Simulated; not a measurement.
# FeO3Ba, ωPBEh: a self-consistent calculation at fixed positions

Program: an electronic-structure code (development build), plane waves with its own PAW datasets. The cell is strained, with displaced atoms. It was generated, and needn't be a real material.

## Input

Lengths are in Å, energies in eV and positions fractional. Keys for the starting density, mixing and convergence are left out.

```yaml
crystal:
  lattice:
    - [4.017171, 0.096411, -0.03006]
    - [0.096411, 4.115317, 0.118603]
    - [-0.03006, 0.118603, 3.971544]
  atoms:
    - { symbol: Fe, position: [0.496114, 0.506071, 0.496503], spin: 4.0 }
    - { symbol: O, position: [0.486502, 0.491636, 0.998137] }
    - { symbol: O, position: [0.013025, 0.490509, 0.493034] }
    - { symbol: O, position: [0.508474, 0.000462, 0.495956] }
    - { symbol: Ba, position: [0.990092, 0.020488, 0.002205] }
kpoints:
  mp_grid: { grid: [3, 3, 3], shift: [0, 0, 0] }
magnetization:
  spin_polarized: true
scf:
  occupations: { method: fermi_dirac }
hamiltonian:
  pseudopotentials: { kind: paw }
  xc: wpbeh
basis:
  ecutwfc: 420
```

## Result

The hybrid ran on the mesh above. Its free energy and density were then corrected to a 5×5×5 mesh, by adding the change that a PBE run showed between the two meshes.

- Free energy: -12134.2462 eV per cell, -2426.8492 eV per atom (its zero depends on the PAW datasets)
- Valence electrons: 44
- k-points at the start of the run: 14
- Spin: collinear
- Total spin moment of the cell: about 3.9 μB

Electrons near each atom are the smooth valence density's integral over a sphere (radii in Å: Fe 1.40, O 0.95, Ba 1.40). The spheres may overlap, only waves up to 11 Å⁻¹ are summed, and the values aren't ionic charges. The spin moments are the program's own, from other spheres that don't overlap.

| Atom | Electrons | Spin moment, μB |
|---|---|---|
| Fe 1 | 15.73 | 3.65 |
| O 2 | 5.65 | 0.02 |
| O 3 | 5.65 | 0.02 |
| O 4 | 5.63 | -0.01 |
| Ba 5 | 7.40 | 0.01 |

Long-wave Fourier components of the smooth valence density, as the integral over the cell of the density times exp(-iG·r), in electrons:

| h k l | d, Å | Re | Im |
|---|---|---|---|
| 0 1 0 | 4.106 | -12.5 | -0.81 |
| 1 0 0 | 4.013 | -12.5 | -0.58 |
| 0 0 1 | 3.966 | -12.5 | -0.65 |
| 1 1 0 | 2.942 | 9.72 | 0.60 |
| 0 1 1 | 2.941 | 9.71 | -0.58 |
| 1 0 -1 | 2.845 | 9.49 | 0.16 |
| 1 -1 0 | 2.804 | 9.28 | 2.21 |
| 1 0 1 | 2.797 | 9.30 | 0.27 |
| 0 1 -1 | 2.772 | 9.17 | -0.96 |
| 1 1 1 | 2.397 | 3.61 | 0.28 |
| 1 -1 -1 | 2.348 | 3.32 | -0.90 |
| 1 1 -1 | 2.330 | 3.29 | 0.16 |
| 1 -1 1 | 2.235 | 2.85 | -0.78 |
| 0 2 0 | 2.053 | 18.8 | -0.24 |

This state isn't known to be the ground state. The atoms' spin moments are those before the correction to the finer mesh. A hybrid can settle in a wrong state on a partly filled d or f shell, so these values are doubtful.
